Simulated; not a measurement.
# Pr4In4Ti2, PBE: a self-consistent calculation at fixed positions

Program: an electronic-structure code (development build), plane waves with its own PAW datasets. The cell is a known structure type with other elements put in, at an estimated volume. It was generated, and needn't be a real material.

## Input

Lengths are in Å, energies in eV and positions fractional. Keys for the starting density, mixing and convergence are left out.

```yaml
crystal:
  lattice:
    - [7.74010636, 0.0, 0.0]
    - [0.0, 7.74010636, 0.0]
    - [0.0, 0.0, 4.55874262]
  atoms:
    - { symbol: Pr, position: [0.17829, 0.67829, 0.5], spin: 2.0 }
    - { symbol: Pr, position: [0.32171, 0.17829, 0.5], spin: 2.0 }
    - { symbol: Pr, position: [0.82171, 0.32171, 0.5], spin: 2.0 }
    - { symbol: Pr, position: [0.67829, 0.82171, 0.5], spin: 2.0 }
    - { symbol: In, position: [0.37965, 0.87966, 0.0] }
    - { symbol: In, position: [0.12034, 0.37965, 0.0] }
    - { symbol: In, position: [0.62035, 0.12034, 0.0] }
    - { symbol: In, position: [0.87966, 0.62035, 0.0] }
    - { symbol: Ti, position: [0.0, 0.0, 0.0], spin: 1.0 }
    - { symbol: Ti, position: [0.5, 0.5, 0.0], spin: 1.0 }
kpoints:
  mp_grid: { grid: [3, 3, 4], shift: [0.5, 0.5, 0.5] }
magnetization:
  spin_polarized: true
scf:
  occupations: { method: fermi_dirac }
hamiltonian:
  pseudopotentials: { kind: paw }
  xc: pbe
basis:
  ecutwfc: 420
```

## Result

- Free energy: -55129.8618 eV per cell, -5512.9862 eV per atom (its zero depends on the PAW datasets)
- Energy extrapolated to zero smearing: -55129.3006 eV per cell
- Valence electrons: 128
- k-points at the start of the run: 6
- Spin: collinear
- Total spin moment of the cell: about 13.3 μB

Electrons near each atom are the smooth valence density's integral over a sphere (radii in Å: Pr 1.40, In 1.40, Ti 1.40). The spheres may overlap, only waves up to 11 Å⁻¹ are summed, and the values aren't ionic charges. The spin moments are the program's own, from other spheres that don't overlap.

| Atom | Electrons | Spin moment, μB |
|---|---|---|
| Pr 1 | 10.43 | 2.19 |
| Pr 2 | 10.43 | 2.19 |
| Pr 3 | 10.43 | 2.19 |
| Pr 4 | 10.43 | 2.19 |
| In 5 | 11.71 | 0.00 |
| In 6 | 11.71 | 0.00 |
| In 7 | 11.71 | 0.00 |
| In 8 | 11.71 | 0.00 |
| Ti 9 | 10.52 | 1.28 |
| Ti 10 | 10.52 | 1.28 |

Long-wave Fourier components of the smooth valence density, as its integral over the cell times exp(-iG·r), in electrons:

| h k l | d, Å | Re | Im |
|---|---|---|---|
| 1 1 0 | 5.473 | -10.2 | 0.00 |
| 1 -1 0 | 5.473 | -10.2 | 0.00 |
| 0 0 1 | 4.559 | 24.3 | 0.00 |
| 0 2 0 | 3.870 | 0.55 | 0.00 |
| 2 0 0 | 3.870 | 0.55 | 0.00 |
| 1 1 1 | 3.503 | 3.25 | 0.00 |
| 1 1 -1 | 3.503 | 3.25 | 0.00 |
| 1 -1 1 | 3.503 | 3.25 | 0.00 |
| 1 -1 -1 | 3.503 | 3.25 | 0.00 |
| 1 2 0 | 3.462 | 4.43 | 0.00 |
| 1 -2 0 | 3.462 | -4.43 | 0.00 |
| 2 1 0 | 3.462 | -4.43 | 0.00 |
| 2 -1 0 | 3.462 | 4.43 | 0.00 |
| 0 2 1 | 2.950 | 29.5 | 0.00 |

This state isn't known to be the ground state. An open f shell has many self-consistent states, and a run often ends in a higher one.
